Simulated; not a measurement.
# SbNiTb, PBE: a self-consistent calculation at fixed positions

Program: an electronic-structure code (development build), plane waves with its own PAW datasets. The cell is strained, with displaced atoms. It was generated, and needn't be a real material.

## Input

Lengths are in Å, energies in eV and positions fractional. Keys for the starting density, mixing and convergence are left out.

```yaml
crystal:
  lattice:
    - [0.018105, 3.222124, 3.2134]
    - [3.20817, 0.015426, 3.21608]
    - [3.191892, 3.208526, 0.031704]
  atoms:
    - { symbol: Sb, position: [0.990896, 0.007579, 0.981882] }
    - { symbol: Ni, position: [0.252527, 0.240025, 0.2494] }
    - { symbol: Tb, position: [0.488165, 0.495167, 0.523785] }
kpoints:
  mp_grid: { grid: [5, 5, 5], shift: [0.0, 0.5, 0.0] }
magnetization:
  spin_polarized: false
scf:
  occupations: { method: fermi_dirac }
  lower_state_search: "off"
hamiltonian:
  pseudopotentials: { kind: paw }
  xc: pbe
basis:
  ecutwfc: 420
```

## Result

- Free energy: -22265.1367 eV per cell, -7421.7122 eV per atom (its zero depends on the PAW datasets)
- Energy extrapolated to zero smearing: -22264.7157 eV per cell
- Valence electrons: 52
- k-points at the start of the run: 63
- Spin: not polarised

Electrons near each atom are the smooth valence density's integral over a sphere (radii in Å: Sb 1.40, Ni 1.38, Tb 1.40). The spheres may overlap, only waves up to 11 Å⁻¹ are summed, and the values aren't ionic charges.

| Atom | Electrons |
|---|---|
| Sb 1 | 13.24 |
| Ni 2 | 17.69 |
| Tb 3 | 16.98 |

Long-wave Fourier components of the smooth valence density, as its integral over the cell times exp(-iG·r), in electrons:

| h k l | d, Å | Re | Im |
|---|---|---|---|
| 1 1 1 | 3.719 | -3.85 | 16.8 |
| 0 1 0 | 3.695 | -2.09 | -15.8 |
| 1 0 0 | 3.691 | -3.24 | -15.3 |
| 0 0 1 | 3.670 | -2.85 | -11.7 |
| 1 0 1 | 3.208 | 7.35 | 0.85 |
| 1 1 0 | 3.199 | 7.44 | 0.71 |
| 0 1 1 | 3.191 | 7.39 | -1.76 |
| 2 1 1 | 2.275 | 27.2 | 1.88 |
| 1 2 1 | 2.271 | 27.2 | 1.69 |
| 1 1 2 | 2.263 | 26.8 | 0.47 |
| 1 -1 0 | 2.262 | 27.1 | 0.19 |
| 0 1 -1 | 2.255 | 26.8 | 1.20 |
| 1 0 -1 | 2.247 | 26.8 | 1.37 |
| 2 1 2 | 1.940 | -1.60 | -7.62 |

This state isn't known to be the ground state.
